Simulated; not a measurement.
# Cl6Pd4, PBE: a self-consistent calculation at fixed positions

Program: an electronic-structure code (development build), plane waves with its own PAW datasets. The cell is a known structure type with other elements put in, at an estimated volume. It was generated, and needn't be a real material.

## Input

Lengths are in Å, energies in eV and positions fractional. Keys for the starting density, mixing and convergence are left out.

```yaml
crystal:
  lattice:
    - [0.0, 3.556232, 0.0]
    - [6.953141, -1.778116, 0.0]
    - [-2.643362, 1.778116, -8.229852]
  atoms:
    - { symbol: Cl, position: [0.65905, 0.80645, 0.48835] }
    - { symbol: Cl, position: [0.34095, 0.19355, 0.51165] }
    - { symbol: Cl, position: [0.76925, 0.65605, 0.11755] }
    - { symbol: Cl, position: [0.23075, 0.34395, 0.88245] }
    - { symbol: Pd, position: [0.40983, 0.76774, 0.94808] }
    - { symbol: Pd, position: [0.59017, 0.23226, 0.05192] }
    - { symbol: Cl, position: [0.95035, 0.63169, 0.73099] }
    - { symbol: Cl, position: [0.04965, 0.36831, 0.26901] }
    - { symbol: Pd, position: [0.1369, 0.98072, 0.70692] }
    - { symbol: Pd, position: [0.8631, 0.01928, 0.29308] }
kpoints:
  mp_grid: { grid: [5, 3, 3], shift: [0.0, 0.0, 0.0] }
magnetization:
  spin_polarized: false
scf:
  occupations: { method: fermi_dirac }
  lower_state_search: "off"
hamiltonian:
  pseudopotentials: { kind: paw }
  xc: pbe
total_charge: -1
basis:
  ecutwfc: 420
```

## Result

- Free energy: -34359.6346 eV per cell, -3435.9635 eV per atom (its zero depends on the PAW datasets)
- Energy extrapolated to zero smearing: -34359.3838 eV per cell
- Valence electrons: 115
- k-points at the start of the run: 23
- Spin: not polarised

Electrons near each atom are the smooth valence density's integral over a sphere (radii in Å: Cl 1.28, Pd 1.40). The spheres may overlap, only waves up to 11 Å⁻¹ are summed, and the values aren't ionic charges.

| Atom | Electrons |
|---|---|
| Cl 1 | 6.21 |
| Cl 2 | 6.21 |
| Cl 3 | 6.24 |
| Cl 4 | 6.24 |
| Pd 5 | 17.07 |
| Pd 6 | 17.07 |
| Cl 7 | 6.22 |
| Cl 8 | 6.22 |
| Pd 9 | 17.08 |
| Pd 10 | 17.08 |

Long-wave Fourier components of the smooth valence density, as its integral over the cell times exp(-iG·r), in electrons:

| h k l | d, Å | Re | Im |
|---|---|---|---|
| 0 0 1 | 8.230 | 18.0 | 0.00 |
| 0 1 0 | 6.620 | 25.2 | 0.00 |
| 0 1 -1 | 6.160 | 2.03 | 0.00 |
| 0 1 1 | 4.526 | -25.4 | 0.00 |
| 0 0 2 | 4.115 | -0.54 | 0.00 |
| 0 1 -2 | 4.102 | -5.34 | 0.00 |
| 0 2 -1 | 3.459 | -21.9 | 0.00 |
| 1 0 0 | 3.417 | -0.64 | 0.00 |
| 1 -1 1 | 3.417 | -0.64 | 0.00 |
| 0 2 0 | 3.310 | -9.63 | 0.00 |
| 1 0 1 | 3.310 | 5.55 | 0.00 |
| 1 -1 0 | 3.310 | 5.55 | 0.00 |
| 0 1 2 | 3.096 | -17.9 | 0.00 |
| 0 2 -2 | 3.080 | -33.9 | 0.00 |

This state isn't known to be the ground state.
